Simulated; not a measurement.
# Co2Se4, r2SCAN: a self-consistent calculation at fixed positions

Program: an electronic-structure code (development build), plane waves with its own PAW datasets. The cell is a known structure type with other elements put in, at an estimated volume. It was generated, and needn't be a real material.

## Input

Lengths are in Å, energies in eV and positions fractional. Keys for the starting density, mixing and convergence are left out.

```yaml
crystal:
  lattice:
    - [3.648294, 0.0, 0.0]
    - [0.0, 4.981866, 0.0]
    - [0.0, 0.0, 5.918845]
  atoms:
    - { symbol: Co, position: [0.0, 0.0, 0.0] }
    - { symbol: Co, position: [0.5, 0.5, 0.5] }
    - { symbol: Se, position: [0.0, 0.22, 0.36] }
    - { symbol: Se, position: [0.5, 0.28, 0.86] }
    - { symbol: Se, position: [0.0, 0.78, 0.64] }
    - { symbol: Se, position: [0.5, 0.72, 0.14] }
kpoints:
  mp_grid: { grid: [5, 4, 3], shift: [0.0, 0.0, 0.5] }
magnetization:
  spin_polarized: false
scf:
  occupations: { method: fermi_dirac }
  lower_state_search: "off"
hamiltonian:
  pseudopotentials: { kind: paw }
  xc: r2scan
basis:
  ecutwfc: 500
```

## Result

- Free energy: -32177.1073 eV per cell, -5362.8512 eV per atom (its zero depends on the PAW datasets)
- Energy extrapolated to zero smearing: -32177.0152 eV per cell
- Valence electrons: 98
- k-points at the start of the run: 18
- Spin: not polarised

Electrons near each atom are the smooth valence density's integral over a sphere (radii in Å: Co 1.39, Se 1.40). The spheres may overlap, only waves up to 11 Å⁻¹ are summed, and the values aren't ionic charges.

| Atom | Electrons |
|---|---|
| Co 1 | 16.92 |
| Co 2 | 16.92 |
| Se 3 | 15.02 |
| Se 4 | 15.02 |
| Se 5 | 15.02 |
| Se 6 | 15.02 |

Long-wave Fourier components of the smooth valence density, as its integral over the cell times exp(-iG·r), in electrons:

| h k l | d, Å | Re | Im |
|---|---|---|---|
| 0 1 1 | 3.812 | 22.0 | 0.00 |
| 0 1 -1 | 3.812 | 22.0 | 0.00 |
| 1 0 1 | 3.106 | -2.56 | 0.00 |
| 1 0 -1 | 3.106 | -2.56 | 0.00 |
| 0 0 2 | 2.959 | 17.1 | 0.00 |
| 1 1 0 | 2.943 | 33.0 | 0.00 |
| 1 -1 0 | 2.943 | 33.0 | 0.00 |
| 1 1 1 | 2.635 | -29.9 | 0.00 |
| 1 1 -1 | 2.635 | 29.9 | 0.00 |
| 1 -1 1 | 2.635 | 29.9 | 0.00 |
| 1 -1 -1 | 2.635 | -29.9 | 0.00 |
| 0 1 2 | 2.544 | 37.2 | 0.00 |
| 0 1 -2 | 2.544 | -37.2 | 0.00 |
| 0 2 0 | 2.491 | -12.8 | 0.00 |

This state isn't known to be the ground state.
